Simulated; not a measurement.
# TaF3, r2SCAN: a self-consistent calculation at fixed positions

Program: an electronic-structure code (development build), plane waves with its own PAW datasets. The cell is strained, with displaced atoms. It was generated, and needn't be a real material.

## Input

Lengths are in Å, energies in eV and positions fractional. Keys for the starting density, mixing and convergence are left out.

```yaml
crystal:
  lattice:
    - [3.881043, -0.021236, 0.013646]
    - [-0.021236, 3.91502, 0.002405]
    - [0.013646, 0.002405, 3.864553]
  atoms:
    - { symbol: Ta, position: [0.992379, 0.00259, 0.001678] }
    - { symbol: F, position: [0.51279, 0.004147, 0.997417] }
    - { symbol: F, position: [0.988928, 0.505732, 0.011743] }
    - { symbol: F, position: [0.993417, 0.986794, 0.498078] }
kpoints:
  mp_grid: { grid: [5, 5, 5], shift: [0.5, 0.5, 0.0] }
magnetization:
  spin_polarized: false
scf:
  occupations: { method: fermi_dirac, width: 0.0727 }
  lower_state_search: "off"
hamiltonian:
  pseudopotentials: { kind: paw }
  xc: r2scan
basis:
  ecutwfc: 500
```

## Result

- Free energy: -12374.4228 eV per cell, -3093.6057 eV per atom (its zero depends on the PAW datasets)
- Energy extrapolated to zero smearing: -12374.4000 eV per cell
- Valence electrons: 34
- k-points at the start of the run: 63
- Spin: not polarised

Electrons near each atom are the smooth valence density's integral over a sphere (radii in Å: Ta 1.40, F 0.96). The spheres may overlap, only waves up to 11 Å⁻¹ are summed, and the values aren't ionic charges.

| Atom | Electrons |
|---|---|
| Ta 1 | 12.31 |
| F 2 | 6.89 |
| F 3 | 6.87 |
| F 4 | 6.88 |

Long-wave Fourier components of the smooth valence density, as its integral over the cell times exp(-iG·r), in electrons:

| h k l | d, Å | Re | Im |
|---|---|---|---|
| 0 1 0 | 3.915 | 14.4 | 0.43 |
| 1 0 0 | 3.881 | 14.4 | 1.55 |
| 0 0 1 | 3.865 | 14.4 | -0.51 |
| 1 -1 0 | 2.771 | 0.82 | -0.09 |
| 0 1 1 | 2.752 | 0.82 | -0.14 |
| 0 1 -1 | 2.748 | 0.78 | -0.82 |
| 1 0 1 | 2.748 | 0.79 | 0.26 |
| 1 1 0 | 2.741 | 0.73 | 1.22 |
| 1 0 -1 | 2.729 | 0.69 | 1.44 |
| 1 -1 1 | 2.256 | -9.00 | 0.41 |
| 1 -1 -1 | 2.248 | -8.91 | 0.10 |
| 1 1 1 | 2.242 | -8.91 | 0.08 |
| 1 1 -1 | 2.230 | -8.88 | -0.23 |
| 0 2 0 | 1.957 | 15.1 | 0.04 |

This state isn't known to be the ground state.
